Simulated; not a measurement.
# B2Be4O6F2, r2SCAN: a self-consistent calculation at fixed positions

Program: an electronic-structure code (development build), plane waves with its own PAW datasets. The cell matches entry 4347898 of the Crystallography Open Database, at 1.019 times its volume per atom.

## Input

Lengths are in Å, energies in eV and positions fractional. Keys for the starting density, mixing and convergence are left out.

```yaml
crystal:
  lattice:
    - [4.470538, 0.0, 0.0]
    - [-2.235269, 3.871605, 0.0]
    - [-2.235269, 1.290535, 8.370983]
  atoms:
    - { symbol: B, position: [0.75, 0.25, 0.2501] }
    - { symbol: B, position: [0.25, 0.75, 0.7499] }
    - { symbol: Be, position: [0.43716, 0.56284, 0.31148] }
    - { symbol: Be, position: [0.06284, 0.93716, 0.18852] }
    - { symbol: Be, position: [0.56284, 0.43716, 0.68852] }
    - { symbol: Be, position: [0.93716, 0.06284, 0.81148] }
    - { symbol: O, position: [0.05878, 0.25, 0.2501] }
    - { symbol: O, position: [0.75, 0.55868, 0.2501] }
    - { symbol: O, position: [0.44132, 0.94122, 0.2501] }
    - { symbol: O, position: [0.94122, 0.75, 0.7499] }
    - { symbol: O, position: [0.25, 0.44132, 0.7499] }
    - { symbol: O, position: [0.55868, 0.05878, 0.7499] }
    - { symbol: F, position: [0.5, 0.5, 0.5] }
    - { symbol: F, position: [0.0, 0.0, 0.0] }
kpoints:
  mp_grid: { grid: [5, 5, 2], shift: [0.5, 0.5, 0.5] }
magnetization:
  spin_polarized: false
scf:
  occupations: { method: fermi_dirac }
  lower_state_search: "off"
hamiltonian:
  pseudopotentials: { kind: paw }
  xc: r2scan
basis:
  ecutwfc: 500
```

## Result

- Free energy: -5738.1429 eV per cell, -409.8673 eV per atom (its zero depends on the PAW datasets)
- Energy extrapolated to zero smearing: -5738.1429 eV per cell
- Valence electrons: 64
- k-points at the start of the run: 25
- Spin: not polarised

Electrons near each atom are the smooth valence density's integral over a sphere (radii in Å: B 1.15, Be 1.31, O 0.95, F 0.96). The spheres may overlap, only waves up to 11 Å⁻¹ are summed, and the values aren't ionic charges.

| Atom | Electrons |
|---|---|
| B 1 | 5.25 |
| B 2 | 5.25 |
| Be 3 | 4.67 |
| Be 4 | 4.66 |
| Be 5 | 4.67 |
| Be 6 | 4.66 |
| O 7 | 6.03 |
| O 8 | 6.03 |
| O 9 | 6.03 |
| O 10 | 6.03 |
| O 11 | 6.03 |
| O 12 | 6.03 |
| F 13 | 6.85 |
| F 14 | 6.85 |

Long-wave Fourier components of the smooth valence density, as the integral over the cell of the density times exp(-iG·r), in electrons:

| h k l | d, Å | Re | Im |
|---|---|---|---|
| 0 0 1 | 8.371 | -0.03 | 0.00 |
| 0 0 2 | 4.186 | -25.2 | 0.00 |
| 0 1 1 | 3.700 | 8.35 | 0.00 |
| 1 0 -1 | 3.700 | 8.35 | 0.00 |
| 1 -1 0 | 3.700 | 8.35 | 0.00 |
| 0 1 -1 | 3.295 | 16.7 | 0.00 |
| 1 0 1 | 3.295 | 16.7 | 0.00 |
| 1 -1 -2 | 3.295 | 16.7 | 0.00 |
| 0 0 3 | 2.790 | 0.05 | 0.00 |
| 0 1 3 | 2.438 | 12.5 | 0.00 |
| 1 0 -3 | 2.438 | 12.5 | 0.00 |
| 1 -1 2 | 2.438 | 12.5 | 0.00 |
| 1 1 0 | 2.235 | 0.39 | 0.00 |
| 1 -2 -1 | 2.235 | 0.39 | 0.00 |

This state isn't known to be the ground state.
